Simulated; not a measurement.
# O2TeGd2N, PBE: a self-consistent calculation at fixed positions

Program: an electronic-structure code (development build), plane waves with its own PAW datasets. The cell is a crystal's, with a point defect. It was generated, and needn't be a real material.

## Input

Lengths are in Å, energies in eV and positions fractional. Keys for the starting density, mixing and convergence are left out.

```yaml
crystal:
  lattice:
    - [-0.080441, 4.152036, -0.078945]
    - [4.111503, -0.080441, -0.059698]
    - [2.109946, 2.160651, -6.206877]
  atoms:
    - { symbol: O, position: [0.270275, 0.725554, 0.509622] }
    - { symbol: O, position: [0.774433, 0.265761, 0.472994] }
    - { symbol: Te, position: [0.011598, 0.049745, 0.979753] }
    - { symbol: Gd, position: [0.441308, 0.361589, 0.28032] }
    - { symbol: Gd, position: [0.587198, 0.641374, 0.679709] }
    - { symbol: "N", position: [0.991004, 0.458483, 0.073779] }
kpoints:
  mp_grid: { grid: [5, 5, 3], shift: [0.0, 0.0, 0.0] }
magnetization:
  spin_polarized: false
scf:
  occupations: { method: fermi_dirac }
  lower_state_search: "off"
hamiltonian:
  pseudopotentials: { kind: paw }
  xc: pbe
basis:
  ecutwfc: 420
```

## Result

- Free energy: -27154.1759 eV per cell, -4525.6960 eV per atom (its zero depends on the PAW datasets)
- Energy extrapolated to zero smearing: -27153.4300 eV per cell
- Valence electrons: 69
- k-points at the start of the run: 38
- Spin: not polarised

Electrons near each atom are the smooth valence density's integral over a sphere (radii in Å: O 0.95, Te 1.40, Gd 1.40, N 1.02). The spheres may overlap, only waves up to 11 Å⁻¹ are summed, and the values aren't ionic charges.

| Atom | Electrons |
|---|---|
| O 1 | 5.67 |
| O 2 | 5.61 |
| Te 3 | 14.33 |
| Gd 4 | 15.97 |
| Gd 5 | 16.04 |
| N 6 | 4.88 |

Long-wave Fourier components of the smooth valence density, as its integral over the cell times exp(-iG·r), in electrons:

| h k l | d, Å | Re | Im |
|---|---|---|---|
| 0 0 1 | 6.132 | -3.07 | -2.13 |
| 1 0 1 | 3.977 | 12.6 | -1.22 |
| 0 1 1 | 3.932 | -6.08 | -2.79 |
| 1 0 0 | 3.881 | -7.19 | 1.42 |
| 0 1 0 | 3.859 | -10.5 | -4.45 |
| 0 0 2 | 3.066 | 3.36 | -3.76 |
| 1 -1 0 | 2.978 | 15.9 | 2.88 |
| 1 0 2 | 2.972 | 29.7 | 2.46 |
| 0 1 2 | 2.944 | 27.1 | 6.60 |
| 1 1 1 | 2.862 | 13.8 | -0.80 |
| 1 0 -1 | 2.854 | 24.2 | -2.92 |
| 0 1 -1 | 2.854 | 26.3 | -8.62 |
| 1 -1 1 | 2.686 | 0.76 | 3.49 |
| 1 -1 -1 | 2.672 | 15.4 | -2.13 |

This state isn't known to be the ground state.
